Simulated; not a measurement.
# As8Zn8, r2SCAN: a self-consistent calculation at fixed positions

Program: an electronic-structure code (development build), plane waves with its own PAW datasets. The cell is a slab in vacuum. It was generated, and needn't be a real material.

## Input

Lengths are in Å, energies in eV and positions fractional. Keys for the starting density, mixing and convergence are left out.

```yaml
crystal:
  lattice:
    - [7.134356, 0.0, 0.0]
    - [0.002129, -5.670001, 0.0]
    - [0.0, 0.0, 23.12286629]
  atoms:
    - { symbol: As, position: [0.050003, 0.114537, 0.45314336] }
    - { symbol: As, position: [0.930885, 0.34168, 0.61515771] }
    - { symbol: As, position: [0.431177, 0.613754, 0.3884897] }
    - { symbol: As, position: [0.580946, 0.823519, 0.54581172] }
    - { symbol: As, position: [0.961621, 0.851318, 0.38384949] }
    - { symbol: As, position: [0.066732, 0.623849, 0.54376545] }
    - { symbol: As, position: [0.566469, 0.36597, 0.44628941] }
    - { symbol: As, position: [0.422489, 0.106986, 0.61996965] }
    - { symbol: Zn, position: [0.622299, 0.496445, 0.63188673] }
    - { symbol: Zn, position: [0.383933, 0.938062, 0.46314574] }
    - { symbol: Zn, position: [0.893058, 0.027159, 0.54678402] }
    - { symbol: Zn, position: [0.131726, 0.446365, 0.37674264] }
    - { symbol: Zn, position: [0.366646, 0.417166, 0.54023766] }
    - { symbol: Zn, position: [0.620321, 0.030777, 0.36760149] }
    - { symbol: Zn, position: [0.123609, 0.931163, 0.63239852] }
    - { symbol: Zn, position: [0.910823, 0.497376, 0.45668567] }
kpoints:
  mp_grid: { grid: [3, 3, 1], shift: [0.5, 0.0, 0.0] }
magnetization:
  spin_polarized: false
scf:
  occupations: { method: fermi_dirac, width: 0.0712 }
  lower_state_search: "off"
hamiltonian:
  pseudopotentials: { kind: paw }
  xc: r2scan
efield:
  axis: 3
  dipole_correction: true
  amplitude: -0.038
basis:
  ecutwfc: 500
```

## Result

- Free energy: -65518.6597 eV per cell, -4094.9162 eV per atom (its zero depends on the PAW datasets)
- Energy extrapolated to zero smearing: -65518.6243 eV per cell
- Valence electrons: 216
- k-points at the start of the run: 5
- Spin: not polarised

Electrons near each atom are the smooth valence density's integral over a sphere (radii in Å: As 1.40, Zn 1.40). The spheres may overlap, only waves up to 11 Å⁻¹ are summed, and the values aren't ionic charges.

| Atom | Electrons |
|---|---|
| As 1 | 14.33 |
| As 2 | 14.11 |
| As 3 | 14.34 |
| As 4 | 14.06 |
| As 5 | 14.13 |
| As 6 | 14.17 |
| As 7 | 14.32 |
| As 8 | 14.04 |
| Zn 9 | 11.06 |
| Zn 10 | 11.22 |
| Zn 11 | 11.40 |
| Zn 12 | 11.23 |
| Zn 13 | 11.21 |
| Zn 14 | 10.95 |
| Zn 15 | 11.10 |
| Zn 16 | 11.46 |

Long-wave Fourier components of the smooth valence density, as its integral over the cell times exp(-iG·r), in electrons:

| h k l | d, Å | Re | Im |
|---|---|---|---|
| 0 0 1 | 23.123 | -180 | 0.50 |
| 0 0 2 | 11.561 | 92.1 | 0.64 |
| 0 0 3 | 7.708 | -0.05 | -3.20 |
| 1 0 0 | 7.134 | 4.01 | -4.16 |
| 1 0 1 | 6.817 | -4.87 | 3.83 |
| 1 0 -1 | 6.817 | -3.30 | 3.51 |
| 1 0 2 | 6.071 | 5.85 | -2.81 |
| 1 0 -2 | 6.071 | 2.06 | -2.00 |
| 0 0 4 | 5.781 | -53.1 | 5.05 |
| 0 1 0 | 5.670 | -1.46 | -2.06 |
| 0 1 1 | 5.507 | 12.1 | 3.88 |
| 0 1 -1 | 5.507 | -7.67 | -1.36 |
| 1 0 3 | 5.236 | -5.92 | 1.66 |
| 1 0 -3 | 5.236 | -0.02 | 0.16 |

This state isn't known to be the ground state.
